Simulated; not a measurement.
# Y2Sn2O7, r2SCAN: a self-consistent calculation at fixed positions

Program: an electronic-structure code (development build), plane waves with its own PAW datasets. The cell is a known structure type with other elements put in, then strained and with its atoms displaced. It was generated, and needn't be a real material.

## Input

Lengths are in Å, energies in eV and positions fractional. Keys for the starting density, mixing and convergence are left out.

```yaml
crystal:
  lattice:
    - [3.558749, 4.961804, 0.036116]
    - [3.563193, -4.96521, -0.040817]
    - [0.997207, -0.040134, -4.959418]
  atoms:
    - { symbol: "Y", position: [0.323572, 0.698429, 0.993505] }
    - { symbol: "Y", position: [0.692445, 0.308635, 0.005059] }
    - { symbol: Sn, position: [0.220301, 0.223515, 0.594405] }
    - { symbol: Sn, position: [0.788339, 0.78079, 0.41274] }
    - { symbol: O, position: [0.994479, 0.988584, 0.497569] }
    - { symbol: O, position: [0.383369, 0.37808, 0.272142] }
    - { symbol: O, position: [0.624637, 0.611614, 0.712403] }
    - { symbol: O, position: [0.383127, 0.090258, 0.77927] }
    - { symbol: O, position: [0.912666, 0.613491, 0.226923] }
    - { symbol: O, position: [0.616582, 0.914177, 0.220395] }
    - { symbol: O, position: [0.096719, 0.381478, 0.784938] }
kpoints:
  mp_grid: { grid: [3, 3, 4], shift: [0.5, 0.0, 0.0] }
magnetization:
  spin_polarized: false
scf:
  occupations: { method: fermi_dirac }
  lower_state_search: "off"
hamiltonian:
  pseudopotentials: { kind: paw }
  xc: r2scan
basis:
  ecutwfc: 500
```

## Result

- Free energy: -23780.0669 eV per cell, -2161.8243 eV per atom (its zero depends on the PAW datasets)
- Energy extrapolated to zero smearing: -23780.0669 eV per cell
- Valence electrons: 92
- k-points at the start of the run: 19
- Spin: not polarised

Electrons near each atom are the smooth valence density's integral over a sphere (radii in Å: Y 1.40, Sn 1.40, O 0.95). The spheres may overlap, only waves up to 11 Å⁻¹ are summed, and the values aren't ionic charges.

| Atom | Electrons |
|---|---|
| Y 1 | 8.66 |
| Y 2 | 8.67 |
| Sn 3 | 14.47 |
| Sn 4 | 15.06 |
| O 5 | 6.21 |
| O 6 | 5.85 |
| O 7 | 5.91 |
| O 8 | 5.89 |
| O 9 | 5.86 |
| O 10 | 5.84 |
| O 11 | 5.89 |

Long-wave Fourier components of the smooth valence density, as the integral over the cell of the density times exp(-iG·r), in electrons:

| h k l | d, Å | Re | Im |
|---|---|---|---|
| 1 0 0 | 5.716 | -3.39 | 0.33 |
| 0 1 0 | 5.704 | -3.22 | -0.07 |
| 1 -1 0 | 4.963 | 21.2 | -0.78 |
| 0 0 1 | 4.958 | -6.23 | 0.19 |
| 0 1 1 | 4.105 | 4.27 | -1.31 |
| 1 0 1 | 4.066 | 3.65 | -1.00 |
| 1 -1 -1 | 3.536 | -31.5 | 0.43 |
| 1 0 -1 | 3.491 | -26.7 | -0.38 |
| 1 1 0 | 3.491 | -18.7 | 0.59 |
| 1 -1 1 | 3.480 | -32.1 | 1.86 |
| 0 1 -1 | 3.461 | -24.4 | -0.79 |
| 1 1 1 | 3.164 | 31.5 | -1.84 |
| 2 -1 0 | 2.992 | 10.5 | -0.63 |
| 1 -2 0 | 2.987 | 7.57 | 0.36 |

This state isn't known to be the ground state.
